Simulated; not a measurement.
# Nd2Mn2Si2, PBE: a self-consistent calculation at fixed positions

Program: an electronic-structure code (development build), plane waves with its own PAW datasets. The cell is a known structure type with other elements put in, at an estimated volume. It was generated, and needn't be a real material.

## Input

Lengths are in Å, energies in eV and positions fractional. Keys for the starting density, mixing and convergence are left out.

```yaml
crystal:
  lattice:
    - [4.04036131, 0.0, 0.0]
    - [0.0, 4.04036131, 0.0]
    - [0.0, 0.0, 7.19137975]
  atoms:
    - { symbol: Nd, position: [0.0, 0.5, 0.666] }
    - { symbol: Nd, position: [0.5, 0.0, 0.334] }
    - { symbol: Mn, position: [0.0, 0.0, 0.0] }
    - { symbol: Mn, position: [0.5, 0.5, 0.0] }
    - { symbol: Si, position: [0.0, 0.5, 0.216] }
    - { symbol: Si, position: [0.5, 0.0, 0.784] }
kpoints:
  mp_grid: { grid: [5, 5, 3], shift: [0.0, 0.0, 0.0] }
magnetization:
  spin_polarized: true
scf:
  occupations: { method: fermi_dirac }
hamiltonian:
  pseudopotentials: { kind: paw }
  xc: pbe
basis:
  ecutwfc: 420
```

## Result

- Free energy: -23733.9372 eV per cell, -3955.6562 eV per atom (its zero depends on the PAW datasets)
- Energy extrapolated to zero smearing: -23733.7548 eV per cell
- Valence electrons: 66
- k-points at the start of the run: 38 (the crystal's symmetry wasn't imposed)
- Spin: collinear
- Total spin moment of the cell: about -2.5 μB

Electrons near each atom are the smooth valence density's integral over a sphere (radii in Å: Nd 1.40, Mn 1.40, Si 1.40). The spheres may overlap, only waves up to 11 Å⁻¹ are summed, and the values aren't ionic charges. The spin moments are the program's own, from other spheres that don't overlap.

| Atom | Electrons | Spin moment, μB |
|---|---|---|
| Nd 1 | 11.64 | -3.26 |
| Nd 2 | 11.64 | -3.26 |
| Mn 3 | 14.49 | 2.34 |
| Mn 4 | 14.49 | 2.34 |
| Si 5 | 3.51 | -0.07 |
| Si 6 | 3.51 | -0.07 |

Long-wave Fourier components of the smooth valence density, as its integral over the cell times exp(-iG·r), in electrons:

| h k l | d, Å | Re | Im |
|---|---|---|---|
| 0 0 1 | 7.191 | 17.3 | 0.00 |
| 0 0 2 | 3.596 | 11.8 | 0.00 |
| 0 1 1 | 3.522 | 0.00 | -10.4 |
| 0 1 -1 | 3.522 | 0.00 | 10.4 |
| 1 0 1 | 3.522 | 0.00 | 10.4 |
| 1 0 -1 | 3.522 | 0.00 | -10.4 |
| 1 1 0 | 2.857 | 5.95 | 0.00 |
| 1 -1 0 | 2.857 | 5.95 | 0.00 |
| 0 1 2 | 2.686 | 0.00 | 10.4 |
| 0 1 -2 | 2.686 | 0.00 | -10.4 |
| 1 0 2 | 2.686 | 0.00 | -10.4 |
| 1 0 -2 | 2.686 | 0.00 | 10.4 |
| 1 1 1 | 2.655 | 24.4 | 0.00 |
| 1 1 -1 | 2.655 | 24.4 | 0.00 |

A later search on this cell and these settings reached a state 14 meV per atom lower, so the state above isn't the ground state. An open f shell has many self-consistent states, and a run often ends in a higher one.
